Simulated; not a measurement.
# O6Cu4Sr2, PBE: a self-consistent calculation at fixed positions

Program: an electronic-structure code (development build), plane waves with its own PAW datasets. The cell matches entry 4124613 of the Crystallography Open Database, at 0.961 times its volume per atom.

## Input

Lengths are in Å, energies in eV and positions fractional. Keys for the starting density, mixing and convergence are left out.

```yaml
crystal:
  lattice:
    - [1.93987642, 5.70564368, -3.44680506]
    - [1.93987642, -5.70564368, 0.0]
    - [1.93987642, 5.70564368, 3.44680506]
  atoms:
    - { symbol: O, position: [0.25, 0.5, 0.25] }
    - { symbol: O, position: [0.75, 0.5, 0.75] }
    - { symbol: Cu, position: [0.1671, 0.6658, 0.1671], spin: 1.0 }
    - { symbol: Cu, position: [0.6671, 0.6658, 0.6671], spin: 1.0 }
    - { symbol: Cu, position: [0.3329, 0.3342, 0.3329], spin: 1.0 }
    - { symbol: Cu, position: [0.8329, 0.3342, 0.8329], spin: -1.0 }
    - { symbol: O, position: [0.08495, 0.8301, 0.08495] }
    - { symbol: O, position: [0.58495, 0.8301, 0.58495] }
    - { symbol: O, position: [0.41505, 0.1699, 0.41505] }
    - { symbol: O, position: [0.91505, 0.1699, 0.91505] }
    - { symbol: Sr, position: [0.25, 0.0, 0.75] }
    - { symbol: Sr, position: [0.75, 0.0, 0.25] }
kpoints:
  mp_grid: { grid: [4, 5, 4], shift: [0.0, 0.5, 0.0] }
magnetization:
  spin_polarized: true
scf:
  occupations: { method: fermi_dirac, width: 0.0515 }
hamiltonian:
  pseudopotentials: { kind: paw }
  xc: pbe
basis:
  ecutwfc: 420
```

## Result

- Free energy: -36994.5194 eV per cell, -3082.8766 eV per atom (its zero depends on the PAW datasets)
- Energy extrapolated to zero smearing: -36994.5174 eV per cell
- Valence electrons: 132
- k-points at the start of the run: 27
- Spin: collinear
- Total spin moment of the cell: about 0.0 μB

Electrons near each atom are the smooth valence density's integral over a sphere (radii in Å: O 0.95, Cu 1.40, Sr 1.40). The spheres may overlap, only waves up to 11 Å⁻¹ are summed, and the values aren't ionic charges. The spin moments are the program's own, from other spheres that don't overlap.

| Atom | Electrons | Spin moment, μB |
|---|---|---|
| O 1 | 5.73 | 0.00 |
| O 2 | 5.73 | 0.00 |
| Cu 3 | 19.32 | -0.29 |
| Cu 4 | 19.32 | 0.29 |
| Cu 5 | 19.32 | 0.29 |
| Cu 6 | 19.33 | -0.29 |
| O 7 | 5.70 | -0.05 |
| O 8 | 5.70 | 0.05 |
| O 9 | 5.70 | 0.05 |
| O 10 | 5.70 | -0.05 |
| Sr 11 | 8.16 | 0.00 |
| Sr 12 | 8.16 | 0.00 |

Long-wave Fourier components of the smooth valence density, as its integral over the cell times exp(-iG·r), in electrons:

| h k l | d, Å | Re | Im |
|---|---|---|---|
| 1 -1 1 | 5.706 | -19.4 | 0.00 |
| 1 0 1 | 3.673 | -20.3 | 0.00 |
| 0 1 0 | 3.673 | -20.3 | 0.00 |
| 1 0 -1 | 3.447 | 79.4 | 0.00 |
| 0 1 -2 | 2.950 | -37.7 | 0.00 |
| 2 -1 0 | 2.950 | -37.7 | 0.00 |
| 2 -2 2 | 2.853 | -19.2 | 0.00 |
| 2 -1 2 | 2.716 | 38.2 | 0.00 |
| 1 -2 1 | 2.716 | 38.2 | 0.00 |
| 0 0 2 | 2.514 | -34.4 | 0.00 |
| 1 -1 -1 | 2.514 | -34.4 | 0.00 |
| 2 0 0 | 2.514 | -34.4 | 0.00 |
| 1 1 -1 | 2.514 | -34.4 | 0.00 |
| 1 -2 3 | 2.198 | -30.1 | 0.00 |

This state isn't known to be the ground state.
